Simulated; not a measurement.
# Ru2Tl4, HSE06: a self-consistent calculation at fixed positions

Program: an electronic-structure code (development build), plane waves with its own PAW datasets. The cell is a known structure type with other elements put in, at an estimated volume. It was generated, and needn't be a real material.

## Input

Lengths are in Å, energies in eV and positions fractional. Keys for the starting density, mixing and convergence are left out.

```yaml
crystal:
  lattice:
    - [5.95509493, 0.0, 0.0]
    - [0.0, 5.89022434, 0.0]
    - [-0.50030547, 0.0, 4.27823603]
  atoms:
    - { symbol: Ru, position: [0.0, 0.0, 0.0], spin: 2.0 }
    - { symbol: Ru, position: [0.5, 0.5, 0.5], spin: -2.0 }
    - { symbol: Tl, position: [0.3, 0.3, 0.044] }
    - { symbol: Tl, position: [0.2, 0.8, 0.456] }
    - { symbol: Tl, position: [0.7, 0.7, 0.956] }
    - { symbol: Tl, position: [0.8, 0.2, 0.544] }
kpoints:
  mp_grid: { grid: [3, 3, 4], shift: [0, 0, 0] }
magnetization:
  spin_polarized: true
scf:
  occupations: { method: fermi_dirac }
hamiltonian:
  pseudopotentials: { kind: paw }
  xc: hse06
basis:
  ecutwfc: 420
```

## Result

- Free energy: -57545.8525 eV per cell, -9590.9754 eV per atom (its zero depends on the PAW datasets)
- Energy extrapolated to zero smearing: -57545.8153 eV per cell
- Valence electrons: 84
- k-points at the start of the run: 19
- Spin: collinear
- Total spin moment of the cell: about 0.0 μB

Electrons near each atom are the smooth valence density's integral over a sphere (radii in Å: Ru 1.40, Tl 1.40). The spheres may overlap, only waves up to 11 Å⁻¹ are summed, and the values aren't ionic charges. The spin moments are the program's own, from other spheres that don't overlap.

| Atom | Electrons | Spin moment, μB |
|---|---|---|
| Ru 1 | 15.43 | 0.76 |
| Ru 2 | 15.43 | -0.76 |
| Tl 3 | 11.47 | 0.00 |
| Tl 4 | 11.47 | 0.00 |
| Tl 5 | 11.47 | 0.00 |
| Tl 6 | 11.47 | 0.00 |

Long-wave Fourier components of the smooth valence density, as its integral over the cell times exp(-iG·r), in electrons:

| h k l | d, Å | Re | Im |
|---|---|---|---|
| 1 1 0 | 4.174 | 28.1 | 0.00 |
| 1 -1 0 | 4.174 | 28.1 | 0.00 |
| 1 0 -1 | 3.675 | 21.5 | 0.00 |
| 0 1 1 | 3.462 | 12.5 | 0.00 |
| 0 1 -1 | 3.462 | 12.5 | 0.00 |
| 1 0 1 | 3.290 | 4.25 | 0.00 |
| 1 1 -1 | 3.118 | -27.2 | 0.00 |
| 1 -1 -1 | 3.118 | 27.2 | 0.00 |
| 2 0 0 | 2.957 | -3.03 | 0.00 |
| 0 2 0 | 2.945 | -3.02 | 0.00 |
| 1 1 1 | 2.872 | -20.8 | 0.00 |
| 1 -1 1 | 2.872 | 20.8 | 0.00 |
| 2 1 0 | 2.643 | 13.1 | 0.00 |
| 2 -1 0 | 2.643 | -13.1 | 0.00 |

This state isn't known to be the ground state.
